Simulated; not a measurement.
# P8K8, r2SCAN: a self-consistent calculation at fixed positions

Program: an electronic-structure code (development build), plane waves with its own PAW datasets. The cell matches entry 1528278 of the Crystallography Open Database, at 0.981 times its volume per atom.

## Input

Lengths are in Å, energies in eV and positions fractional. Keys for the starting density, mixing and convergence are left out.

```yaml
crystal:
  lattice:
    - [6.45889868, 0.0, 0.0]
    - [0.0, 5.97795914, 0.0]
    - [0.0, 0.0, 11.21662281]
  atoms:
    - { symbol: P, position: [0.34, 0.158, 0.282] }
    - { symbol: P, position: [0.16, 0.842, 0.782] }
    - { symbol: P, position: [0.84, 0.342, 0.718] }
    - { symbol: P, position: [0.66, 0.658, 0.218] }
    - { symbol: K, position: [0.403, 0.92, 0.036] }
    - { symbol: K, position: [0.097, 0.08, 0.536] }
    - { symbol: K, position: [0.903, 0.58, 0.964] }
    - { symbol: K, position: [0.597, 0.42, 0.464] }
    - { symbol: P, position: [0.428, 0.417, 0.15] }
    - { symbol: P, position: [0.072, 0.583, 0.65] }
    - { symbol: P, position: [0.928, 0.083, 0.85] }
    - { symbol: P, position: [0.572, 0.917, 0.35] }
    - { symbol: K, position: [0.141, 0.652, 0.334] }
    - { symbol: K, position: [0.359, 0.348, 0.834] }
    - { symbol: K, position: [0.641, 0.848, 0.666] }
    - { symbol: K, position: [0.859, 0.152, 0.166] }
kpoints:
  mp_grid: { grid: [3, 3, 2], shift: [0.0, 0.0, 0.5] }
magnetization:
  spin_polarized: false
scf:
  occupations: { method: fermi_dirac, width: 0.0266 }
  lower_state_search: "off"
hamiltonian:
  pseudopotentials: { kind: paw }
  xc: r2scan
basis:
  ecutwfc: 500
```

## Result

- Free energy: -18421.8329 eV per cell, -1151.3646 eV per atom (its zero depends on the PAW datasets)
- Energy extrapolated to zero smearing: -18421.8329 eV per cell
- Valence electrons: 112
- k-points at the start of the run: 4
- Spin: not polarised

Electrons near each atom are the smooth valence density's integral over a sphere (radii in Å: P 1.39, K 1.40). The spheres may overlap, only waves up to 11 Å⁻¹ are summed, and the values aren't ionic charges.

| Atom | Electrons |
|---|---|
| P 1 | 4.73 |
| P 2 | 4.73 |
| P 3 | 4.73 |
| P 4 | 4.73 |
| K 5 | 7.88 |
| K 6 | 7.88 |
| K 7 | 7.88 |
| K 8 | 7.88 |
| P 9 | 4.68 |
| P 10 | 4.68 |
| P 11 | 4.68 |
| P 12 | 4.68 |
| K 13 | 7.87 |
| K 14 | 7.87 |
| K 15 | 7.87 |
| K 16 | 7.87 |

Long-wave Fourier components of the smooth valence density, as its integral over the cell times exp(-iG·r), in electrons:

| h k l | d, Å | Re | Im |
|---|---|---|---|
| 0 0 2 | 5.608 | -7.09 | 0.00 |
| 1 0 1 | 5.597 | 0.00 | 8.64 |
| 1 0 -1 | 5.597 | 0.00 | -8.64 |
| 0 1 1 | 5.276 | 0.00 | -0.24 |
| 0 1 -1 | 5.276 | 0.00 | -0.24 |
| 1 1 0 | 4.387 | 0.00 | -2.45 |
| 1 -1 0 | 4.387 | 0.00 | -2.45 |
| 1 0 2 | 4.235 | 9.94 | 0.00 |
| 1 0 -2 | 4.235 | -9.94 | 0.00 |
| 0 1 2 | 4.090 | 0.00 | -9.89 |
| 0 1 -2 | 4.090 | 0.00 | 9.89 |
| 1 1 1 | 4.086 | -6.87 | -4.90 |
| 1 1 -1 | 4.086 | -6.87 | 4.90 |
| 1 -1 1 | 4.086 | -6.87 | 4.90 |

This state isn't known to be the ground state.
